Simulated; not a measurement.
# CePd3B, r2SCAN +U: a self-consistent calculation at fixed positions

Program: an electronic-structure code (development build), plane waves with its own PAW datasets. The cell is strained, with displaced atoms. It was generated, and needn't be a real material.

## Input

Lengths are in Å, energies in eV and positions fractional. Keys for the starting density, mixing and convergence are left out.

```yaml
crystal:
  lattice:
    - [4.206988, 0.034213, -0.045033]
    - [0.034213, 4.184169, 0.096866]
    - [-0.045033, 0.096866, 4.06777]
  atoms:
    - { symbol: Ce, position: [0.030574, 0.998442, 0.007278], spin: 1.0 }
    - { symbol: Pd, position: [0.007618, 0.497224, 0.529336], spin: 1.0 }
    - { symbol: Pd, position: [0.508801, 0.992278, 0.508669], spin: 1.0 }
    - { symbol: Pd, position: [0.482566, 0.520117, 0.984178], spin: 1.0 }
    - { symbol: B, position: [0.504558, 0.495951, 0.516573], spin: 0.0 }
kpoints:
  mp_grid: { grid: [4, 4, 5], shift: [0.5, 0.5, 0.5] }
magnetization:
  spin_polarized: true
scf:
  occupations: { method: fermi_dirac }
hamiltonian:
  pseudopotentials: { kind: paw }
  xc: r2scan
  hubbard:
    projectors: all-electron-ortho-atomic
    sites:
      - { species: Ce, l: f, u: 2.92, j: 0.91 }
      - { species: Pd, l: d, u: 4.16, j: 0.94 }
basis:
  ecutwfc: 500
```

## Result

- Free energy: -27701.2851 eV per cell, -5540.2570 eV per atom (its zero depends on the PAW datasets)
- Energy extrapolated to zero smearing: -27701.2351 eV per cell
- Valence electrons: 69
- k-points at the start of the run: 40
- Spin: collinear
- Total spin moment of the cell: about 1.1 μB

Electrons near each atom are the smooth valence density's integral over a sphere (radii in Å: Ce 1.40, Pd 1.40, B 1.15). The spheres may overlap, only waves up to 11 Å⁻¹ are summed, and the values aren't ionic charges. The spin moments are the program's own, from other spheres that don't overlap.

| Atom | Electrons | Spin moment, μB |
|---|---|---|
| Ce 1 | 9.49 | 0.98 |
| Pd 2 | 17.84 | 0.00 |
| Pd 3 | 17.84 | 0.00 |
| Pd 4 | 17.93 | 0.01 |
| B 5 | 3.45 | 0.00 |

Long-wave Fourier components of the smooth valence density, as the integral over the cell of the density times exp(-iG·r), in electrons:

| h k l | d, Å | Re | Im |
|---|---|---|---|
| 1 0 0 | 4.206 | -9.28 | -2.77 |
| 0 1 0 | 4.180 | -9.14 | 2.27 |
| 0 0 1 | 4.064 | -9.02 | 4.66 |
| 1 1 0 | 2.990 | -5.89 | -0.59 |
| 0 1 1 | 2.985 | -5.96 | -1.83 |
| 1 0 -1 | 2.956 | -5.77 | -2.26 |
| 1 -1 0 | 2.940 | -6.16 | 3.68 |
| 1 0 1 | 2.890 | -5.48 | -2.18 |
| 0 1 -1 | 2.847 | -5.72 | 4.03 |
| 1 -1 -1 | 2.439 | 30.8 | 1.45 |
| 1 1 1 | 2.429 | 30.5 | -2.39 |
| 1 1 -1 | 2.388 | 30.0 | 0.32 |
| 1 -1 1 | 2.329 | 28.2 | -1.19 |
| 2 0 0 | 2.103 | 25.9 | -0.65 |

This state isn't known to be the ground state. An open f shell has many self-consistent states, and a run often ends in a higher one.
